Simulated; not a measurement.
# In4S4, a composed functional: a self-consistent calculation at fixed positions

Program: an electronic-structure code (development build), plane waves with its own PAW datasets. The cell is strained, with displaced atoms. It was generated, and needn't be a real material.

## Input

Lengths are in Å, energies in eV and positions fractional. Keys for the starting density, mixing and convergence are left out.

```yaml
crystal:
  lattice:
    - [4.509069, 0.002972, -0.052616]
    - [0.00712, 10.67898, -0.470013]
    - [-0.04667, -0.174013, 3.997676]
  atoms:
    - { symbol: In, position: [0.126682, 0.125506, 0.26574] }
    - { symbol: In, position: [0.878233, 0.887567, 0.757097] }
    - { symbol: In, position: [0.638586, 0.376223, 0.749608] }
    - { symbol: In, position: [0.373973, 0.625588, 0.260471] }
    - { symbol: S, position: [0.500815, 0.857562, 0.25695] }
    - { symbol: S, position: [0.500653, 0.141378, 0.76796] }
    - { symbol: S, position: [0.990054, 0.654864, 0.747878] }
    - { symbol: S, position: [0.001084, 0.350084, 0.240674] }
kpoints:
  mp_grid: { grid: [4, 2, 5], shift: [0.0, 0.5, 0.5] }
magnetization:
  spin_polarized: false
scf:
  occupations: { method: fermi_dirac }
  lower_state_search: "off"
hamiltonian:
  pseudopotentials: { kind: paw }
  xc:
    exchange: { pbe: { weight: 1.0, kappa: 0.759, mu: 0.1129 } }
    correlation: lda
basis:
  ecutwfc: 420
```

## Result

- Free energy: -25837.2022 eV per cell, -3229.6503 eV per atom (its zero depends on the PAW datasets)
- Energy extrapolated to zero smearing: -25837.1417 eV per cell
- Valence electrons: 76
- k-points at the start of the run: 20
- Spin: not polarised

Electrons near each atom are the smooth valence density's integral over a sphere (radii in Å: In 1.40, S 1.32). The spheres may overlap, only waves up to 11 Å⁻¹ are summed, and the values aren't ionic charges.

| Atom | Electrons |
|---|---|
| In 1 | 11.41 |
| In 2 | 11.37 |
| In 3 | 11.38 |
| In 4 | 11.35 |
| S 5 | 5.29 |
| S 6 | 5.29 |
| S 7 | 5.28 |
| S 8 | 5.33 |

Long-wave Fourier components of the smooth valence density, as its integral over the cell times exp(-iG·r), in electrons:

| h k l | d, Å | Re | Im |
|---|---|---|---|
| 0 1 0 | 10.648 | 1.19 | -0.50 |
| 0 2 0 | 5.324 | -3.34 | -0.05 |
| 1 0 0 | 4.508 | 0.70 | 0.57 |
| 1 -1 0 | 4.152 | 8.82 | 0.35 |
| 1 1 0 | 4.151 | 9.96 | -0.94 |
| 0 0 1 | 3.985 | -0.64 | 0.04 |
| 0 1 -1 | 3.844 | -0.01 | -0.72 |
| 0 1 1 | 3.630 | 0.37 | 0.35 |
| 0 3 0 | 3.550 | 1.94 | 0.74 |
| 1 -2 0 | 3.441 | 23.9 | 0.35 |
| 1 2 0 | 3.440 | -23.8 | 1.66 |
| 0 2 -1 | 3.333 | 20.6 | 0.03 |
| 0 2 1 | 3.065 | -19.9 | 2.65 |
| 1 0 -1 | 3.021 | 21.9 | 0.50 |

This state isn't known to be the ground state.
